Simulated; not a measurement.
# Ba6Zn5O12, a composed functional: a self-consistent calculation at fixed positions

Program: an electronic-structure code (development build), plane waves with its own PAW datasets. The cell is a crystal's, with a point defect. It was generated, and needn't be a real material.

## Input

Lengths are in Å, energies in eV and positions fractional. Keys for the starting density, mixing and convergence are left out.

```yaml
crystal:
  lattice:
    - [8.832512, 4.97113, -0.210995]
    - [-3.021202, 5.104552, 0.083837]
    - [-0.166816, 0.013235, 6.683259]
  atoms:
    - { symbol: Ba, position: [0.320515, 0.670393, 0.828796] }
    - { symbol: Ba, position: [0.820733, 0.180508, 0.824874] }
    - { symbol: Ba, position: [0.010245, 0.645483, 0.173012] }
    - { symbol: Ba, position: [0.498248, 0.144527, 0.166251] }
    - { symbol: Ba, position: [0.169819, 0.163297, 0.509925] }
    - { symbol: Ba, position: [0.676997, 0.681641, 0.497516] }
    - { symbol: Zn, position: [0.749606, 0.248556, 0.321038] }
    - { symbol: Zn, position: [0.001492, 0.496433, 0.671432] }
    - { symbol: Zn, position: [0.499849, 0.001268, 0.66892] }
    - { symbol: Zn, position: [0.2474, 0.257936, 0.996666] }
    - { symbol: Zn, position: [0.754422, 0.755098, 0.0053] }
    - { symbol: O, position: [0.209978, 0.984788, 0.152891] }
    - { symbol: O, position: [0.703276, 0.489255, 0.151981] }
    - { symbol: O, position: [0.405466, 0.817795, 0.466162] }
    - { symbol: O, position: [0.898311, 0.30611, 0.479854] }
    - { symbol: O, position: [0.388402, 0.204924, 0.816968] }
    - { symbol: O, position: [0.885426, 0.694963, 0.812057] }
    - { symbol: O, position: [0.090488, 0.311524, 0.84385] }
    - { symbol: O, position: [0.600002, 0.819848, 0.853946] }
    - { symbol: O, position: [0.115195, 0.706912, 0.510823] }
    - { symbol: O, position: [0.608605, 0.205153, 0.519881] }
    - { symbol: O, position: [0.292703, 0.476845, 0.183166] }
    - { symbol: O, position: [0.799045, 0.980312, 0.184097] }
kpoints:
  mp_grid: { grid: [2, 3, 3], shift: [0.5, 0.0, 0.5] }
magnetization:
  spin_polarized: false
scf:
  occupations: { method: gaussian, width: 0.0132 }
  lower_state_search: "off"
hamiltonian:
  pseudopotentials: { kind: paw }
  xc: { exchange: { rpw86: 0.84, rpbe: 0.16 }, correlation: pbesol }
basis:
  ecutwfc: 420
```

## Result

- Free energy: -59698.8081 eV per cell, -2595.6004 eV per atom (its zero depends on the PAW datasets)
- Energy extrapolated to zero smearing: -59698.8059 eV per cell
- Valence electrons: 192
- k-points at the start of the run: 9
- Spin: not polarised

Electrons near each atom are the smooth valence density's integral over a sphere (radii in Å: Ba 1.40, Zn 1.40, O 0.95). The spheres may overlap, only waves up to 11 Å⁻¹ are summed, and the values aren't ionic charges.

| Atom | Electrons |
|---|---|
| Ba 1 | 7.40 |
| Ba 2 | 7.42 |
| Ba 3 | 7.38 |
| Ba 4 | 7.42 |
| Ba 5 | 7.37 |
| Ba 6 | 7.39 |
| Zn 7 | 12.44 |
| Zn 8 | 12.30 |
| Zn 9 | 12.19 |
| Zn 10 | 12.42 |
| Zn 11 | 12.50 |
| O 12 | 5.51 |
| O 13 | 5.70 |
| O 14 | 5.50 |
| O 15 | 5.70 |
| O 16 | 5.67 |
| O 17 | 5.66 |
| O 18 | 5.74 |
| O 19 | 5.69 |
| O 20 | 5.56 |
| O 21 | 5.67 |
| O 22 | 5.54 |
| O 23 | 5.69 |

Long-wave Fourier components of the smooth valence density, as its integral over the cell times exp(-iG·r), in electrons:

| h k l | d, Å | Re | Im |
|---|---|---|---|
| 1 0 0 | 10.127 | 0.60 | 11.1 |
| 0 0 1 | 6.677 | 5.45 | 8.70 |
| 0 1 0 | 5.928 | 0.62 | -11.0 |
| 1 0 -1 | 5.682 | -9.42 | -5.60 |
| 1 0 1 | 5.472 | 9.06 | -4.03 |
| 1 -1 0 | 5.163 | -19.3 | 0.82 |
| 1 1 0 | 5.070 | -39.0 | 0.93 |
| 2 0 0 | 5.063 | -20.6 | -0.71 |
| 0 1 1 | 4.495 | -7.61 | 3.66 |
| 0 1 -1 | 4.374 | 5.10 | 4.65 |
| 1 -1 -1 | 4.176 | 51.8 | 8.44 |
| 2 0 -1 | 4.117 | -21.6 | -19.1 |
| 1 1 1 | 4.044 | -13.0 | -18.9 |
| 1 1 -1 | 4.032 | -24.9 | 42.5 |

This state isn't known to be the ground state.
